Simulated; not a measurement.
# Ti2Si2Pr2, PBE +U: a self-consistent calculation at fixed positions

Program: an electronic-structure code (development build), plane waves with its own PAW datasets. The cell is a known structure type with other elements put in, then strained and with its atoms displaced. It was generated, and needn't be a real material.

## Input

Lengths are in Å, energies in eV and positions fractional. Keys for the starting density, mixing and convergence are left out.

```yaml
crystal:
  lattice:
    - [4.298811, 0.051462, 0.009052]
    - [0.051462, 4.131484, 0.032156]
    - [0.017037, 0.060521, 8.057538]
  atoms:
    - { symbol: Ti, position: [0.732163, 0.247084, 0.993493] }
    - { symbol: Ti, position: [0.176461, 0.77623, 0.997807] }
    - { symbol: Si, position: [0.233398, 0.208531, 0.239056] }
    - { symbol: Si, position: [0.692895, 0.745159, 0.751233] }
    - { symbol: Pr, position: [0.221973, 0.255304, 0.678924] }
    - { symbol: Pr, position: [0.771063, 0.752941, 0.297292] }
kpoints:
  mp_grid: { grid: [4, 4, 3], shift: [0.0, 0.5, 0.0] }
magnetization:
  spin_polarized: false
scf:
  occupations: { method: fermi_dirac }
hamiltonian:
  pseudopotentials: { kind: paw }
  xc: pbe
  hubbard:
    projectors: atomic
    sites:
      - { species: Pr, l: f, u_eff: 2.0 }
      - { species: Ti, l: d, u_eff: 5.69 }
basis:
  ecutwfc: 420
```

## Result

- Free energy: -20126.5291 eV per cell, -3354.4215 eV per atom (its zero depends on the PAW datasets)
- Energy extrapolated to zero smearing: -20126.4282 eV per cell
- Valence electrons: 58
- k-points at the start of the run: 24
- Spin: not polarised

Electrons near each atom are the smooth valence density's integral over a sphere (radii in Å: Ti 1.40, Si 1.40, Pr 1.40). The spheres may overlap, only waves up to 11 Å⁻¹ are summed, and the values aren't ionic charges.

| Atom | Electrons |
|---|---|
| Ti 1 | 10.82 |
| Ti 2 | 10.85 |
| Si 3 | 3.35 |
| Si 4 | 3.30 |
| Pr 5 | 10.42 |
| Pr 6 | 10.48 |

Eigenvalues of the Hubbard occupation matrices (for one spin):

- Ti 1 3d: 0.09 0.13 0.16 0.65 0.72
- Ti 2 3d: 0.09 0.12 0.18 0.62 0.76
- Pr 5 4f: 0.02 0.02 0.02 0.03 0.03 0.04 0.96
- Pr 6 4f: 0.02 0.02 0.02 0.03 0.03 0.04 0.96

Long-wave Fourier components of the smooth valence density, as its integral over the cell times exp(-iG·r), in electrons:

| h k l | d, Å | Re | Im |
|---|---|---|---|
| 0 0 1 | 8.057 | 14.1 | -0.01 |
| 1 0 0 | 4.298 | 5.07 | 0.86 |
| 0 1 0 | 4.130 | 2.06 | -0.03 |
| 0 0 2 | 4.028 | 1.97 | -1.03 |
| 1 0 1 | 3.798 | 11.7 | 1.07 |
| 1 0 -1 | 3.786 | -7.60 | 2.41 |
| 0 1 1 | 3.698 | 11.7 | -0.12 |
| 0 1 -1 | 3.653 | -8.29 | 1.66 |
| 1 1 0 | 3.015 | 1.26 | 2.29 |
| 1 0 2 | 2.945 | -6.20 | -0.74 |
| 1 -1 0 | 2.942 | -0.36 | -4.22 |
| 1 0 -2 | 2.933 | 9.09 | 0.01 |
| 0 1 2 | 2.906 | -5.80 | -0.98 |
| 0 1 -2 | 2.862 | 7.81 | -1.34 |

This state isn't known to be the ground state.
